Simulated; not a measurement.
# Ba2Fe2Br6, r2SCAN: a self-consistent calculation at fixed positions

Program: an electronic-structure code (development build), plane waves with its own PAW datasets. The cell is a known structure type with other elements put in, at an estimated volume. It was generated, and needn't be a real material.

## Input

Lengths are in Å, energies in eV and positions fractional. Keys for the starting density, mixing and convergence are left out.

```yaml
crystal:
  lattice:
    - [7.17778, 0.0, 0.0]
    - [-3.58889, 6.216145, 0.0]
    - [0.0, 0.0, 5.650691]
  atoms:
    - { symbol: Ba, position: [0.33333, 0.66667, 0.24064] }
    - { symbol: Ba, position: [0.66667, 0.33333, 0.74064] }
    - { symbol: Fe, position: [0.0, 0.0, 0.99046] }
    - { symbol: Fe, position: [0.0, 0.0, 0.49046] }
    - { symbol: Br, position: [0.16846, 0.33692, 0.73768] }
    - { symbol: Br, position: [0.66308, 0.83154, 0.74047] }
    - { symbol: Br, position: [0.16846, 0.83154, 0.74047] }
    - { symbol: Br, position: [0.83154, 0.66308, 0.24047] }
    - { symbol: Br, position: [0.33692, 0.16846, 0.24047] }
    - { symbol: Br, position: [0.83154, 0.16846, 0.24047] }
kpoints:
  mp_grid: { grid: [3, 3, 3], shift: [0.0, 0.0, 0.0] }
magnetization:
  spin_polarized: false
scf:
  occupations: { method: tetrahedron }
  lower_state_search: "off"
hamiltonian:
  pseudopotentials: { kind: paw }
  xc: r2scan
basis:
  ecutwfc: 500
```

## Result

- Free energy: -37668.1679 eV per cell, -3766.8168 eV per atom (its zero depends on the PAW datasets)
- Valence electrons: 94
- k-points at the start of the run: 10
- Spin: not polarised

Electrons near each atom are the smooth valence density's integral over a sphere (radii in Å: Ba 1.40, Fe 1.40, Br 1.40). The spheres may overlap, only waves up to 11 Å⁻¹ are summed, and the values aren't ionic charges.

| Atom | Electrons |
|---|---|
| Ba 1 | 7.29 |
| Ba 2 | 7.29 |
| Fe 3 | 15.65 |
| Fe 4 | 15.66 |
| Br 5 | 6.21 |
| Br 6 | 6.21 |
| Br 7 | 6.21 |
| Br 8 | 6.21 |
| Br 9 | 6.21 |
| Br 10 | 6.21 |

Long-wave Fourier components of the smooth valence density, as its integral over the cell times exp(-iG·r), in electrons:

| h k l | d, Å | Re | Im |
|---|---|---|---|
| 0 1 0 | 6.216 | 27.3 | 0.00 |
| 1 0 0 | 6.216 | 27.3 | 0.00 |
| 1 -1 0 | 6.216 | 27.3 | 0.00 |
| 0 0 1 | 5.651 | -0.10 | -0.01 |
| 0 1 1 | 4.181 | 1.29 | 0.13 |
| 0 1 -1 | 4.181 | -1.20 | 0.13 |
| 1 0 1 | 4.181 | -1.29 | 0.00 |
| 1 0 -1 | 4.181 | 1.21 | 0.01 |
| 1 -1 1 | 4.181 | 1.21 | -0.01 |
| 1 -1 -1 | 4.181 | -1.29 | 0.00 |
| 1 1 0 | 3.589 | 26.4 | 0.00 |
| 1 -2 0 | 3.589 | 26.4 | 0.00 |
| 2 -1 0 | 3.589 | 26.4 | 0.00 |
| 0 2 0 | 3.108 | 10.6 | 0.00 |

This state isn't known to be the ground state.
